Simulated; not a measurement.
# Nb2Ni6RuSiCa3, a composed functional: a self-consistent calculation at fixed positions

Program: an electronic-structure code (development build), plane waves with its own PAW datasets. The cell is a stack of two films. It was generated, and needn't be a real material.

## Input

Lengths are in Å, energies in eV and positions fractional. Keys for the starting density, mixing and convergence are left out.

```yaml
crystal:
  lattice:
    - [4.71993, 0.026725, 0.003951]
    - [0.028345, 5.121912, 0.101837]
    - [0.008356, 0.203088, 10.043185]
  atoms:
    - { symbol: Nb, position: [0.11565, 0.72379, 0.32167] }
    - { symbol: Nb, position: [0.78788, 0.212863, 0.107986] }
    - { symbol: Ni, position: [0.782338, 0.728194, 0.108032] }
    - { symbol: Ni, position: [0.115406, 0.2129, 0.315865] }
    - { symbol: Ni, position: [0.613691, 0.958605, 0.315592] }
    - { symbol: Ni, position: [0.609595, 0.472372, 0.317754] }
    - { symbol: Ni, position: [0.261436, 0.467057, 0.111246] }
    - { symbol: Ni, position: [0.28241, 0.971826, 0.10319] }
    - { symbol: Ru, position: [0.625636, 0.771099, 0.587295] }
    - { symbol: Si, position: [0.131422, 0.265664, 0.822647] }
    - { symbol: Ca, position: [0.124066, 0.276115, 0.577778] }
    - { symbol: Ca, position: [0.631324, 0.267416, 0.824553] }
    - { symbol: Ca, position: [0.145253, 0.775802, 0.827199] }
kpoints:
  mp_grid: { grid: [4, 4, 2], shift: [0.5, 0.5, 0.5] }
magnetization:
  spin_polarized: false
scf:
  occupations: { method: fermi_dirac }
  lower_state_search: "off"
hamiltonian:
  pseudopotentials: { kind: paw }
  xc: { exchange: pbe, correlation: pbe }
basis:
  ecutwfc: 420
```

## Result

- Free energy: -56102.2413 eV per cell, -4315.5570 eV per atom (its zero depends on the PAW datasets)
- Energy extrapolated to zero smearing: -56102.0099 eV per cell
- Valence electrons: 184
- k-points at the start of the run: 16
- Spin: not polarised

Electrons near each atom are the smooth valence density's integral over a sphere (radii in Å: Nb 1.40, Ni 1.38, Ru 1.40, Si 1.40, Ca 1.40). The spheres may overlap, only waves up to 11 Å⁻¹ are summed, and the values aren't ionic charges.

| Atom | Electrons |
|---|---|
| Nb 1 | 11.31 |
| Nb 2 | 11.40 |
| Ni 3 | 17.69 |
| Ni 4 | 17.77 |
| Ni 5 | 17.71 |
| Ni 6 | 17.60 |
| Ni 7 | 17.67 |
| Ni 8 | 17.68 |
| Ru 9 | 14.67 |
| Si 10 | 3.72 |
| Ca 11 | 8.60 |
| Ca 12 | 8.91 |
| Ca 13 | 8.68 |

Long-wave Fourier components of the smooth valence density, as its integral over the cell times exp(-iG·r), in electrons:

| h k l | d, Å | Re | Im |
|---|---|---|---|
| 0 0 1 | 10.037 | 12.8 | -67.2 |
| 0 1 0 | 5.119 | 2.64 | 4.04 |
| 0 0 2 | 5.019 | -26.4 | -16.8 |
| 1 0 0 | 4.720 | -6.50 | -1.34 |
| 0 1 1 | 4.636 | -1.73 | 0.15 |
| 0 1 -1 | 4.488 | 1.49 | 1.93 |
| 1 0 1 | 4.273 | 5.34 | -7.72 |
| 1 0 -1 | 4.269 | 7.20 | -13.7 |
| 0 1 2 | 3.658 | 15.4 | 9.44 |
| 0 1 -2 | 3.514 | -15.6 | 7.13 |
| 1 1 0 | 3.489 | -16.6 | -10.7 |
| 1 -1 0 | 3.451 | 15.4 | 9.19 |
| 1 0 2 | 3.440 | -2.42 | -3.64 |
| 1 0 -2 | 3.436 | 7.48 | -1.60 |

This state isn't known to be the ground state.
